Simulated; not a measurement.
# Si2Pt4H4, LC-ωPBE: a self-consistent calculation at fixed positions

Program: an electronic-structure code (development build), plane waves with its own PAW datasets. The cell is a known structure type with other elements put in, at an estimated volume. It was generated, and needn't be a real material.

## Input

Lengths are in Å, energies in eV and positions fractional. Keys for the starting density, mixing and convergence are left out.

```yaml
crystal:
  lattice:
    - [4.0722, 2.456468, 0.0]
    - [4.0722, -2.456468, 0.0]
    - [1.091824, 0.0, -6.060821]
  atoms:
    - { symbol: Si, position: [0.5665, 0.4335, 0.75] }
    - { symbol: Si, position: [0.4335, 0.5665, 0.25] }
    - { symbol: Pt, position: [0.7246, 0.9826, 0.1404] }
    - { symbol: Pt, position: [0.0174, 0.2754, 0.3596] }
    - { symbol: Pt, position: [0.2754, 0.0174, 0.8596] }
    - { symbol: Pt, position: [0.9826, 0.7246, 0.6404] }
    - { symbol: H, position: [0.77281, 0.49057, 0.99005] }
    - { symbol: H, position: [0.50943, 0.22719, 0.50995] }
    - { symbol: H, position: [0.22719, 0.50943, 0.00995] }
    - { symbol: H, position: [0.49057, 0.77281, 0.49005] }
kpoints:
  mp_grid: { grid: [3, 3, 2], shift: [0, 0, 0] }
magnetization:
  spin_polarized: false
scf:
  occupations: { method: fermi_dirac }
hamiltonian:
  pseudopotentials: { kind: paw }
  xc: lc_wpbe
basis:
  ecutwfc: 420
```

## Result

The hybrid ran on the mesh above. Its free energy and density were then corrected to a 4×4×3 mesh, by adding the change that a PBE run showed between the two meshes.

- Free energy: -51378.5231 eV per cell, -5137.8523 eV per atom (its zero depends on the PAW datasets)
- Valence electrons: 84
- k-points at the start of the run: 8
- Spin: not polarised

Electrons near each atom are the smooth valence density's integral over a sphere (radii in Å: Si 1.40, Pt 1.40, H 0.66). The spheres may overlap, only waves up to 11 Å⁻¹ are summed, and the values aren't ionic charges.

| Atom | Electrons |
|---|---|
| Si 1 | 3.13 |
| Si 2 | 3.13 |
| Pt 3 | 16.80 |
| Pt 4 | 16.80 |
| Pt 5 | 16.80 |
| Pt 6 | 16.80 |
| H 7 | 0.49 |
| H 8 | 0.49 |
| H 9 | 0.49 |
| H 10 | 0.49 |

Long-wave Fourier components of the smooth valence density, as its integral over the cell times exp(-iG·r), in electrons:

| h k l | d, Å | Re | Im |
|---|---|---|---|
| 0 1 0 | 4.189 | 18.1 | 0.00 |
| 1 0 0 | 4.189 | 18.1 | 0.00 |
| 1 1 0 | 4.008 | -10.8 | 0.00 |
| 0 1 1 | 3.606 | 1.12 | 0.00 |
| 1 0 1 | 3.606 | -1.12 | 0.00 |
| 0 1 -1 | 3.306 | 30.9 | 0.00 |
| 1 0 -1 | 3.306 | -30.9 | 0.00 |
| 0 0 2 | 3.030 | -7.97 | 0.00 |
| 1 1 2 | 2.654 | 37.2 | 0.00 |
| 0 1 2 | 2.571 | 16.8 | 0.00 |
| 1 0 2 | 2.571 | 16.8 | 0.00 |
| 1 -1 0 | 2.457 | -1.80 | 0.00 |
| 0 1 -2 | 2.354 | -20.4 | 0.00 |
| 1 0 -2 | 2.354 | -20.4 | 0.00 |

This state isn't known to be the ground state.
